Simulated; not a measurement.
# H4Br4, a composed functional: a self-consistent calculation at fixed positions

Program: an electronic-structure code (development build), plane waves with its own PAW datasets. The cell is strained, with displaced atoms. It was generated, and needn't be a real material.

## Input

Lengths are in Å, energies in eV and positions fractional. Keys for the starting density, mixing and convergence are left out.

```yaml
crystal:
  lattice:
    - [-2.947362, -0.033512, 2.92608]
    - [2.909228, -6.003166, 2.954971]
    - [2.737386, 5.7643, 2.649081]
  atoms:
    - { symbol: H, position: [0.034817, 0.009405, 0.03602] }
    - { symbol: H, position: [0.021569, 0.502806, 0.476816] }
    - { symbol: H, position: [0.549098, 0.00321, 0.524383] }
    - { symbol: H, position: [0.517981, 0.488149, 0.996412] }
    - { symbol: Br, position: [0.924772, 0.268094, 0.742819] }
    - { symbol: Br, position: [0.073204, 0.73549, 0.242719] }
    - { symbol: Br, position: [0.472934, 0.291059, 0.278735] }
    - { symbol: Br, position: [0.586657, 0.78135, 0.738144] }
kpoints:
  mp_grid: { grid: [4, 3, 3], shift: [0.5, 0.0, 0.5] }
magnetization:
  spin_polarized: false
scf:
  occupations: { method: fermi_dirac }
  lower_state_search: "off"
hamiltonian:
  pseudopotentials: { kind: paw }
  xc: { exchange: { rpbe: 0.17, slater: 0.83 }, correlation: pbesol }
basis:
  ecutwfc: 420
```

## Result

- Free energy: -10787.6371 eV per cell, -1348.4546 eV per atom (its zero depends on the PAW datasets)
- Energy extrapolated to zero smearing: -10787.6218 eV per cell
- Valence electrons: 32
- k-points at the start of the run: 18
- Spin: not polarised

Electrons near each atom are the smooth valence density's integral over a sphere (radii in Å: H 0.66, Br 1.40). The spheres may overlap, only waves up to 11 Å⁻¹ are summed, and the values aren't ionic charges.

| Atom | Electrons |
|---|---|
| H 1 | 0.29 |
| H 2 | 0.30 |
| H 3 | 0.30 |
| H 4 | 0.30 |
| Br 5 | 5.76 |
| Br 6 | 5.76 |
| Br 7 | 5.76 |
| Br 8 | 5.75 |

Long-wave Fourier components of the smooth valence density, as its integral over the cell times exp(-iG·r), in electrons:

| h k l | d, Å | Re | Im |
|---|---|---|---|
| 0 1 0 | 6.769 | -1.54 | 0.02 |
| 0 0 1 | 6.409 | -1.45 | -0.07 |
| 0 1 -1 | 5.875 | -0.17 | -1.45 |
| 1 0 0 | 4.153 | -0.23 | 1.62 |
| 0 1 1 | 3.973 | 0.38 | 2.55 |
| 0 2 -1 | 3.598 | 1.96 | -0.15 |
| 1 1 0 | 3.544 | 0.47 | 1.03 |
| 1 -1 0 | 3.536 | -1.17 | 0.05 |
| 1 0 -1 | 3.510 | 6.59 | -0.46 |
| 1 0 1 | 3.461 | -4.85 | -0.20 |
| 0 1 -2 | 3.434 | -0.90 | 0.53 |
| 1 1 -1 | 3.418 | -10.2 | 2.19 |
| 0 2 0 | 3.385 | -10.8 | 3.16 |
| 1 -1 1 | 3.365 | -10.3 | -0.80 |

This state isn't known to be the ground state.
